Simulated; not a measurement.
# Mn4P2, a composed functional: a self-consistent calculation at fixed positions

Program: an electronic-structure code (development build), plane waves with its own PAW datasets. The cell is a known structure type with other elements put in, then strained and with its atoms displaced. It was generated, and needn't be a real material.

## Input

Lengths are in Å, energies in eV and positions fractional. Keys for the starting density, mixing and convergence are left out.

```yaml
crystal:
  lattice:
    - [2.019181, 3.517775, -0.029328]
    - [-2.136488, 3.585502, 0.010862]
    - [-0.049936, -0.013247, 5.130097]
  atoms:
    - { symbol: Mn, position: [0.347885, 0.3312, 0.745814], spin: 4.5 }
    - { symbol: Mn, position: [0.641545, 0.705254, 0.251603], spin: -4.5 }
    - { symbol: Mn, position: [0.018712, 0.026474, 0.99634], spin: 4.5 }
    - { symbol: Mn, position: [0.979348, 0.956694, 0.495073], spin: -4.5 }
    - { symbol: P, position: [0.28759, 0.348632, 0.244938] }
    - { symbol: P, position: [0.666443, 0.651113, 0.757035] }
kpoints:
  mp_grid: { grid: [5, 5, 4], shift: [0, 0, 0] }
magnetization:
  spin_polarized: true
scf:
  occupations: { method: fermi_dirac }
hamiltonian:
  pseudopotentials: { kind: paw }
  xc:
    exchange: pbe
    correlation: pbe
    exx: [{ coeff: 0.28, omega: 0.825 }, { coeff: 0.068 }]
basis:
  ecutwfc: 420
```

## Result

- Free energy: -17105.0763 eV per cell, -2850.8460 eV per atom (its zero depends on the PAW datasets)
- Energy extrapolated to zero smearing: -17105.0442 eV per cell
- Valence electrons: 70
- k-points at the start of the run: 51
- Spin: collinear
- Total spin moment of the cell: about -0.3 μB

Electrons near each atom are the smooth valence density's integral over a sphere (radii in Å: Mn 1.40, P 1.39). The spheres may overlap, only waves up to 11 Å⁻¹ are summed, and the values aren't ionic charges. The spin moments are the program's own, from other spheres that don't overlap.

| Atom | Electrons | Spin moment, μB |
|---|---|---|
| Mn 1 | 14.82 | 3.35 |
| Mn 2 | 14.85 | 3.37 |
| Mn 3 | 14.61 | -3.63 |
| Mn 4 | 14.60 | -3.62 |
| P 5 | 5.05 | -0.04 |
| P 6 | 5.03 | -0.04 |

Long-wave Fourier components of the smooth valence density, as its integral over the cell times exp(-iG·r), in electrons:

| h k l | d, Å | Re | Im |
|---|---|---|---|
| 0 0 1 | 5.129 | -0.20 | -0.11 |
| 0 1 0 | 3.638 | 10.7 | 2.21 |
| 1 1 0 | 3.550 | 7.39 | 1.81 |
| 1 0 0 | 3.535 | 7.08 | -0.59 |
| 0 1 1 | 2.987 | 16.6 | -6.68 |
| 0 1 -1 | 2.947 | -15.9 | -2.07 |
| 1 0 -1 | 2.937 | -13.1 | -2.37 |
| 1 1 -1 | 2.927 | 15.1 | -8.96 |
| 1 1 1 | 2.912 | -14.1 | -5.26 |
| 1 0 1 | 2.885 | 13.4 | -2.39 |
| 0 0 2 | 2.565 | -2.60 | 0.73 |
| 0 1 2 | 2.110 | 21.3 | 1.11 |
| 1 0 -2 | 2.095 | 25.9 | -0.52 |
| 1 2 0 | 2.086 | 29.3 | -1.40 |

This state isn't known to be the ground state.
